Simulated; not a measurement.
# V2Sb4, PBE: a self-consistent calculation at fixed positions

Program: an electronic-structure code (development build), plane waves with its own PAW datasets. The cell is a known structure type with other elements put in, at an estimated volume. It was generated, and needn't be a real material.

## Input

Lengths are in Å, energies in eV and positions fractional. Keys for the starting density, mixing and convergence are left out.

```yaml
crystal:
  lattice:
    - [6.121073, 0.0, 0.0]
    - [0.0, 6.980512, 0.0]
    - [0.0, 0.0, 3.322288]
  atoms:
    - { symbol: V, position: [0.0, 0.0, 0.0], spin: 2, spin_axis: [1.0, 0.0, 0.0] }
    - { symbol: V, position: [0.5, 0.5, 0.5], spin: 2, spin_axis: [-0.5, 0.86602, 0.0] }
    - { symbol: Sb, position: [0.1764, 0.3638, 0.0] }
    - { symbol: Sb, position: [0.8236, 0.6362, 0.0] }
    - { symbol: Sb, position: [0.6764, 0.1362, 0.5] }
    - { symbol: Sb, position: [0.3236, 0.8638, 0.5] }
kpoints:
  mp_grid: { grid: [3, 3, 5], shift: [0.5, 0.5, 0.5] }
magnetization:
  noncollinear: true
  spin_orbit: false
scf:
  occupations: { method: cold, width: 0.1405 }
hamiltonian:
  pseudopotentials: { kind: paw }
  xc: pbe
basis:
  ecutwfc: 420
```

## Result

- Free energy: -31762.5760 eV per cell, -5293.7627 eV per atom (its zero depends on the PAW datasets)
- Energy extrapolated to zero smearing: -31762.5722 eV per cell
- Valence electrons: 86
- k-points at the start of the run: 12
- Spin: spinor wavefunctions
- Total spin moment of the cell: about (2.5, 4.3, 0.0) μB

Electrons near each atom are the smooth valence density's integral over a sphere (radii in Å: V 1.40, Sb 1.40). The spheres may overlap, only waves up to 11 Å⁻¹ are summed, and the values aren't ionic charges. The spin moments are the program's own, under a smooth weight round each atom that overlaps its neighbours', so an atom can show some of a neighbour's spin and they needn't add up to the total.

| Atom | Electrons | Spin moment (x, y, z), μB |
|---|---|---|
| V 1 | 12.09 | 0.94, 1.64, 0.00 |
| V 2 | 12.09 | 0.95, 1.64, 0.00 |
| Sb 3 | 13.16 | 0.01, 0.02, 0.00 |
| Sb 4 | 13.16 | 0.01, 0.02, 0.00 |
| Sb 5 | 13.16 | 0.01, 0.02, 0.00 |
| Sb 6 | 13.16 | 0.01, 0.02, 0.00 |

Long-wave Fourier components of the smooth valence density, as its integral over the cell times exp(-iG·r), in electrons:

| h k l | d, Å | Re | Im |
|---|---|---|---|
| 1 1 0 | 4.602 | 7.48 | 0.00 |
| 1 -1 0 | 4.602 | 7.48 | 0.00 |
| 0 2 0 | 3.490 | 12.8 | 0.00 |
| 2 0 0 | 3.061 | -4.86 | 0.00 |
| 1 2 0 | 3.032 | 31.6 | 0.00 |
| 1 -2 0 | 3.032 | -31.6 | 0.00 |
| 0 1 1 | 3.000 | -6.58 | 0.00 |
| 0 1 -1 | 3.000 | -6.58 | 0.00 |
| 1 0 1 | 2.920 | 31.9 | 0.00 |
| 1 0 -1 | 2.920 | 31.9 | 0.00 |
| 2 1 0 | 2.803 | -20.2 | 0.00 |
| 2 -1 0 | 2.803 | 20.2 | 0.00 |
| 1 1 1 | 2.694 | -21.8 | 0.00 |
| 1 1 -1 | 2.694 | -21.8 | 0.00 |

This state isn't known to be the ground state.
